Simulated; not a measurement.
# Ni2Pr2Cd2Te6, PBE: a self-consistent calculation at fixed positions

Program: an electronic-structure code (development build), plane waves with its own PAW datasets. The cell is a slab in vacuum. It was generated, and needn't be a real material.

## Input

Lengths are in Å, energies in eV and positions fractional. Keys for the starting density, mixing and convergence are left out.

```yaml
crystal:
  lattice:
    - [8.27224, 0.0, 0.0]
    - [0.164543, 11.183313, 0.0]
    - [0.0, 0.0, 13.678291]
  atoms:
    - { symbol: Ni, position: [0.420587, 0.756429, 0.188754] }
    - { symbol: Ni, position: [0.427119, 0.247726, 0.018391] }
    - { symbol: Pr, position: [0.890737, 0.497799, 0.256519] }
    - { symbol: Pr, position: [0.888371, 0.996476, 0.261007] }
    - { symbol: Cd, position: [0.019172, 0.25057, 0.094516] }
    - { symbol: Cd, position: [0.881728, 0.747951, 0.074637] }
    - { symbol: Te, position: [0.781143, 0.260479, 0.239873] }
    - { symbol: Te, position: [0.016138, 0.735011, 0.290524] }
    - { symbol: Te, position: [0.176346, 0.42949, 0.134227] }
    - { symbol: Te, position: [0.72376, 0.932073, 0.050873] }
    - { symbol: Te, position: [0.733707, 0.573968, 0.066188] }
    - { symbol: Te, position: [0.16608, 0.065112, 0.145911] }
kpoints:
  mp_grid: { grid: [2, 2, 1], shift: [0.5, 0.0, 0.0] }
magnetization:
  spin_polarized: false
scf:
  occupations: { method: fermi_dirac }
  lower_state_search: "off"
hamiltonian:
  pseudopotentials: { kind: paw }
  xc: pbe
basis:
  ecutwfc: 420
```

## Result

- Free energy: -83929.6267 eV per cell, -6994.1356 eV per atom (its zero depends on the PAW datasets)
- Energy extrapolated to zero smearing: -83928.8421 eV per cell
- Valence electrons: 198
- k-points at the start of the run: 2
- Spin: not polarised

Electrons near each atom are the smooth valence density's integral over a sphere (radii in Å: Ni 1.38, Pr 1.40, Cd 1.40, Te 1.40). The spheres may overlap, only waves up to 11 Å⁻¹ are summed, and the values aren't ionic charges.

| Atom | Electrons |
|---|---|
| Ni 1 | 16.77 |
| Ni 2 | 16.79 |
| Pr 3 | 10.51 |
| Pr 4 | 10.41 |
| Cd 5 | 18.97 |
| Cd 6 | 19.08 |
| Te 7 | 14.24 |
| Te 8 | 14.16 |
| Te 9 | 14.20 |
| Te 10 | 14.16 |
| Te 11 | 14.29 |
| Te 12 | 14.21 |

Long-wave Fourier components of the smooth valence density, as its integral over the cell times exp(-iG·r), in electrons:

| h k l | d, Å | Re | Im |
|---|---|---|---|
| 0 0 1 | 13.678 | 103 | -129 |
| 0 1 0 | 11.183 | -1.38 | 0.68 |
| 0 1 1 | 8.658 | 6.91 | -7.82 |
| 0 1 -1 | 8.658 | -6.32 | -12.2 |
| 1 0 0 | 8.271 | 46.9 | 25.1 |
| 1 0 1 | 7.078 | 20.3 | -33.2 |
| 1 0 -1 | 7.078 | -5.75 | 53.0 |
| 0 0 2 | 6.839 | -10.4 | -87.1 |
| 1 1 0 | 6.697 | -23.8 | -1.06 |
| 1 -1 0 | 6.604 | 18.4 | -0.80 |
| 1 1 1 | 6.015 | -47.1 | -2.83 |
| 1 1 -1 | 6.015 | -22.7 | -0.49 |
| 1 -1 1 | 5.947 | 39.8 | 7.12 |
| 1 -1 -1 | 5.947 | 25.3 | -1.10 |

This state isn't known to be the ground state.
